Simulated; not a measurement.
# Os2O4, LDA +U with spin-orbit coupling: a self-consistent calculation at fixed positions

Program: an electronic-structure code (development build), plane waves with its own PAW datasets. The cell is a known structure type with other elements put in, at an estimated volume. It was generated, and needn't be a real material.

## Input

Lengths are in Å, energies in eV and positions fractional. Keys for the starting density, mixing and convergence are left out.

```yaml
crystal:
  lattice:
    - [4.67191773, 0.0, 0.0]
    - [0.0, 4.67191773, 0.0]
    - [0.0, 0.0, 3.07109295]
  atoms:
    - { symbol: Os, position: [0.0, 0.0, 0.0] }
    - { symbol: Os, position: [0.5, 0.5, 0.5] }
    - { symbol: O, position: [0.304, 0.304, 0.0] }
    - { symbol: O, position: [0.696, 0.696, 0.0] }
    - { symbol: O, position: [0.804, 0.196, 0.5] }
    - { symbol: O, position: [0.196, 0.804, 0.5] }
kpoints:
  mp_grid: { grid: [4, 4, 6], shift: [0.5, 0.5, 0.0] }
magnetization:
  noncollinear: true
  spin_orbit: true
scf:
  occupations: { method: fermi_dirac }
hamiltonian:
  pseudopotentials: { kind: paw_fr }
  xc: lda
  hubbard:
    projectors: all-electron-ortho-atomic
    sites: [{ species: Os, l: d, u: 3.64, j: 0.63 }]
basis:
  ecutwfc: 420
```

## Result

- Free energy: -24504.8012 eV per cell, -4084.1335 eV per atom (its zero depends on the PAW datasets)
- Energy extrapolated to zero smearing: -24504.7800 eV per cell
- Valence electrons: 56
- k-points at the start of the run: 12
- Spin: spinor wavefunctions, with every site's spin moment under 0.01 μB

Electrons near each atom are the smooth valence density's integral over a sphere (radii in Å: Os 1.40, O 0.95). The spheres may overlap, only waves up to 11 Å⁻¹ are summed, and the values aren't ionic charges.

| Atom | Electrons |
|---|---|
| Os 1 | 15.28 |
| Os 2 | 15.28 |
| O 3 | 5.74 |
| O 4 | 5.74 |
| O 5 | 5.74 |
| O 6 | 5.74 |

Eigenvalues of the Hubbard occupation matrices (spin and orbital together):

- Os 1 5d: 0.36 0.36 0.39 0.39 0.39 0.39 0.92 0.92 0.97 0.97
- Os 2 5d: 0.36 0.36 0.39 0.39 0.39 0.39 0.92 0.92 0.97 0.97

Long-wave Fourier components of the smooth valence density, as its integral over the cell times exp(-iG·r), in electrons:

| h k l | d, Å | Re | Im |
|---|---|---|---|
| 1 1 0 | 3.304 | 21.5 | 0.00 |
| 1 -1 0 | 3.304 | 21.5 | 0.00 |
| 0 1 1 | 2.566 | 9.79 | 0.00 |
| 0 1 -1 | 2.566 | 9.79 | 0.00 |
| 1 0 1 | 2.566 | 9.79 | 0.00 |
| 1 0 -1 | 2.566 | 9.79 | 0.00 |
| 0 2 0 | 2.336 | 2.19 | 0.00 |
| 2 0 0 | 2.336 | 2.19 | 0.00 |
| 1 1 1 | 2.249 | -12.2 | 0.00 |
| 1 1 -1 | 2.249 | -12.2 | 0.00 |
| 1 -1 1 | 2.249 | 12.2 | 0.00 |
| 1 -1 -1 | 2.249 | 12.2 | 0.00 |
| 1 2 0 | 2.089 | 7.54 | 0.00 |
| 1 -2 0 | 2.089 | -7.54 | 0.00 |

A later search on this cell and these settings reached a lower state, so the state above isn't the ground state.
